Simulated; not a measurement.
# Rh3Sc, PBE: a self-consistent calculation at fixed positions

Program: an electronic-structure code (development build), plane waves with its own PAW datasets. The cell matches entry 1523573 of the Crystallography Open Database, at 0.967 times its volume per atom.

## Input

Lengths are in Å, energies in eV and positions fractional. Keys for the starting density, mixing and convergence are left out.

```yaml
crystal:
  lattice:
    - [3.865371, 0.0, 0.0]
    - [0.0, 3.865371, 0.0]
    - [0.0, 0.0, 3.865371]
  atoms:
    - { symbol: Rh, position: [0.0, 0.5, 0.5] }
    - { symbol: Rh, position: [0.5, 0.0, 0.5] }
    - { symbol: Rh, position: [0.5, 0.5, 0.0] }
    - { symbol: Sc, position: [0.0, 0.0, 0.0] }
kpoints:
  mp_grid: { grid: [5, 5, 5], shift: [0.5, 0.5, 0.5] }
magnetization:
  spin_polarized: false
scf:
  occupations: { method: fermi_dirac }
  lower_state_search: "off"
hamiltonian:
  pseudopotentials: { kind: paw }
  xc: pbe
basis:
  ecutwfc: 420
```

## Result

- Free energy: -21346.8781 eV per cell, -5336.7195 eV per atom (its zero depends on the PAW datasets)
- Energy extrapolated to zero smearing: -21346.8213 eV per cell
- Valence electrons: 62
- k-points at the start of the run: 10
- Spin: not polarised

Electrons near each atom are the smooth valence density's integral over a sphere (radii in Å: Rh 1.40, Sc 1.40). The spheres may overlap, only waves up to 11 Å⁻¹ are summed, and the values aren't ionic charges.

| Atom | Electrons |
|---|---|
| Rh 1 | 16.44 |
| Rh 2 | 16.44 |
| Rh 3 | 16.44 |
| Sc 4 | 10.00 |

Long-wave Fourier components of the smooth valence density, as its integral over the cell times exp(-iG·r), in electrons:

| h k l | d, Å | Re | Im |
|---|---|---|---|
| 0 0 1 | 3.865 | -5.05 | 0.00 |
| 0 1 0 | 3.865 | -5.05 | 0.00 |
| 1 0 0 | 3.865 | -5.05 | 0.00 |
| 0 1 1 | 2.733 | -4.00 | 0.00 |
| 0 1 -1 | 2.733 | -4.00 | 0.00 |
| 1 0 1 | 2.733 | -4.00 | 0.00 |
| 1 0 -1 | 2.733 | -4.00 | 0.00 |
| 1 1 0 | 2.733 | -4.00 | 0.00 |
| 1 -1 0 | 2.733 | -4.00 | 0.00 |
| 1 1 1 | 2.232 | 28.0 | 0.00 |
| 1 1 -1 | 2.232 | 28.0 | 0.00 |
| 1 -1 1 | 2.232 | 28.0 | 0.00 |
| 1 -1 -1 | 2.232 | 28.0 | 0.00 |
| 0 0 2 | 1.933 | 22.8 | 0.00 |

This state isn't known to be the ground state.
